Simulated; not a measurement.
# In2Fe2O6, a composed functional: a self-consistent calculation at fixed positions

Program: an electronic-structure code (development build), plane waves with its own PAW datasets. The cell is strained, with displaced atoms. It was generated, and needn't be a real material.

## Input

Lengths are in Å, energies in eV and positions fractional. Keys for the starting density, mixing and convergence are left out.

```yaml
crystal:
  lattice:
    - [3.241718, 0.025994, 0.001047]
    - [-1.598347, 2.798825, 0.00911]
    - [0.003832, 0.040705, 12.009522]
  atoms:
    - { symbol: In, position: [0.089901, 0.058296, 0.005668] }
    - { symbol: In, position: [0.006194, 0.035444, 0.477917] }
    - { symbol: Fe, position: [0.618739, 0.321453, 0.246302] }
    - { symbol: Fe, position: [0.377394, 0.752153, 0.749109] }
    - { symbol: O, position: [0.60533, 0.302549, 0.100802] }
    - { symbol: O, position: [0.291419, 0.665475, 0.592277] }
    - { symbol: O, position: [0.605628, 0.269873, 0.404928] }
    - { symbol: O, position: [0.329427, 0.607429, 0.921947] }
    - { symbol: O, position: [0.945044, 0.01107, 0.240584] }
    - { symbol: O, position: [0.009382, 0.993434, 0.755807] }
kpoints:
  mp_grid: { grid: [6, 6, 2], shift: [0.0, 0.0, 0.5] }
magnetization:
  spin_polarized: false
scf:
  occupations: { method: fermi_dirac }
  lower_state_search: "off"
hamiltonian:
  pseudopotentials: { kind: paw }
  xc: { exchange: slater, correlation: pbe }
basis:
  ecutwfc: 420
```

## Result

- Free energy: -22867.7368 eV per cell, -2286.7737 eV per atom (its zero depends on the PAW datasets)
- Energy extrapolated to zero smearing: -22867.5596 eV per cell
- Valence electrons: 94
- k-points at the start of the run: 36
- Spin: not polarised

Electrons near each atom are the smooth valence density's integral over a sphere (radii in Å: In 1.40, Fe 1.40, O 0.95). The spheres may overlap, only waves up to 11 Å⁻¹ are summed, and the values aren't ionic charges.

| Atom | Electrons |
|---|---|
| In 1 | 12.30 |
| In 2 | 11.93 |
| Fe 3 | 17.26 |
| Fe 4 | 16.80 |
| O 5 | 5.79 |
| O 6 | 5.55 |
| O 7 | 5.77 |
| O 8 | 5.69 |
| O 9 | 5.66 |
| O 10 | 5.66 |

Long-wave Fourier components of the smooth valence density, as its integral over the cell times exp(-iG·r), in electrons:

| h k l | d, Å | Re | Im |
|---|---|---|---|
| 0 0 1 | 12.009 | 1.10 | -2.94 |
| 0 0 2 | 6.005 | -9.30 | 0.46 |
| 0 0 3 | 4.003 | -0.54 | -4.37 |
| 0 0 4 | 3.002 | 33.2 | 5.87 |
| 1 0 0 | 2.828 | -4.40 | -5.62 |
| 0 1 0 | 2.812 | 10.0 | -5.11 |
| 1 -1 0 | 2.789 | 3.72 | -2.04 |
| 1 0 1 | 2.755 | 21.6 | -1.59 |
| 1 0 -1 | 2.750 | -24.7 | -4.63 |
| 0 1 1 | 2.742 | -30.7 | 0.35 |
| 0 1 -1 | 2.733 | 27.1 | -3.70 |
| 1 -1 -1 | 2.718 | 26.2 | 3.36 |
| 1 -1 1 | 2.715 | -20.5 | -7.03 |
| 1 0 2 | 2.562 | 15.2 | -5.29 |

This state isn't known to be the ground state.
